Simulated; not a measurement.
# TiNi3, PBEsol with spin-orbit coupling: a self-consistent calculation at fixed positions

Program: an electronic-structure code (development build), plane waves with its own PAW datasets. The cell is a known structure type with other elements put in, at an estimated volume. It was generated, and needn't be a real material.

## Input

Lengths are in Å, energies in eV and positions fractional. Keys for the starting density, mixing and convergence are left out.

```yaml
crystal:
  lattice:
    - [4.4358243, 0.0, 0.0]
    - [0.0, 4.4358243, 0.0]
    - [0.0, 0.0, 4.4358243]
  atoms:
    - { symbol: Ti, position: [0.0, 0.0, 0.0], spin: 1, spin_axis: [0.11632, 0.94972, 0.2907] }
    - { symbol: Ni, position: [0.5, 0.0, 0.5], spin: 2, spin_axis: [0.11632, 0.94972, 0.2907] }
    - { symbol: Ni, position: [0.0, 0.5, 0.5], spin: 2, spin_axis: [0.11632, 0.94972, 0.2907] }
    - { symbol: Ni, position: [0.5, 0.5, 0.0], spin: 2, spin_axis: [0.11632, 0.94972, 0.2907] }
kpoints:
  mp_grid: { grid: [4, 4, 4], shift: [0.5, 0.5, 0.5] }
magnetization:
  noncollinear: true
  spin_orbit: true
scf:
  occupations: { method: fermi_dirac }
hamiltonian:
  pseudopotentials: { kind: paw_fr }
  xc: pbesol
basis:
  ecutwfc: 420
```

## Result

- Free energy: -19884.2943 eV per cell, -4971.0736 eV per atom (its zero depends on the PAW datasets)
- Energy extrapolated to zero smearing: -19884.1881 eV per cell
- Valence electrons: 66
- k-points at the start of the run: 32
- Spin: spinor wavefunctions
- Total spin moment of the cell: about (0.0, -0.2, -0.1) μB

Electrons near each atom are the smooth valence density's integral over a sphere (radii in Å: Ti 1.40, Ni 1.38). The spheres may overlap, only waves up to 11 Å⁻¹ are summed, and the values aren't ionic charges. The spin moments are the program's own, under a smooth weight round each atom that overlaps its neighbours', so an atom can show some of a neighbour's spin and they needn't add up to the total.

| Atom | Electrons | Spin moment (x, y, z), μB |
|---|---|---|
| Ti 1 | 10.43 | -0.09, -0.74, -0.23 |
| Ni 2 | 17.03 | 0.04, 0.31, 0.10 |
| Ni 3 | 17.03 | 0.04, 0.31, 0.09 |
| Ni 4 | 17.03 | 0.04, 0.31, 0.09 |

Long-wave Fourier components of the smooth valence density, as the integral over the cell of the density times exp(-iG·r), in electrons:

| h k l | d, Å | Re | Im |
|---|---|---|---|
| 0 0 1 | 4.436 | -6.53 | 0.00 |
| 0 1 0 | 4.436 | -6.53 | 0.00 |
| 1 0 0 | 4.436 | -6.53 | 0.00 |
| 0 1 1 | 3.137 | -6.45 | 0.00 |
| 0 1 -1 | 3.137 | -6.45 | 0.00 |
| 1 0 1 | 3.137 | -6.45 | 0.00 |
| 1 0 -1 | 3.137 | -6.45 | 0.00 |
| 1 1 0 | 3.137 | -6.45 | 0.00 |
| 1 -1 0 | 3.137 | -6.45 | 0.00 |
| 1 1 1 | 2.561 | 43.5 | 0.00 |
| 1 1 -1 | 2.561 | 43.5 | 0.00 |
| 1 -1 1 | 2.561 | 43.5 | 0.00 |
| 1 -1 -1 | 2.561 | 43.5 | 0.00 |
| 0 0 2 | 2.218 | 39.5 | 0.00 |

This state isn't known to be the ground state.
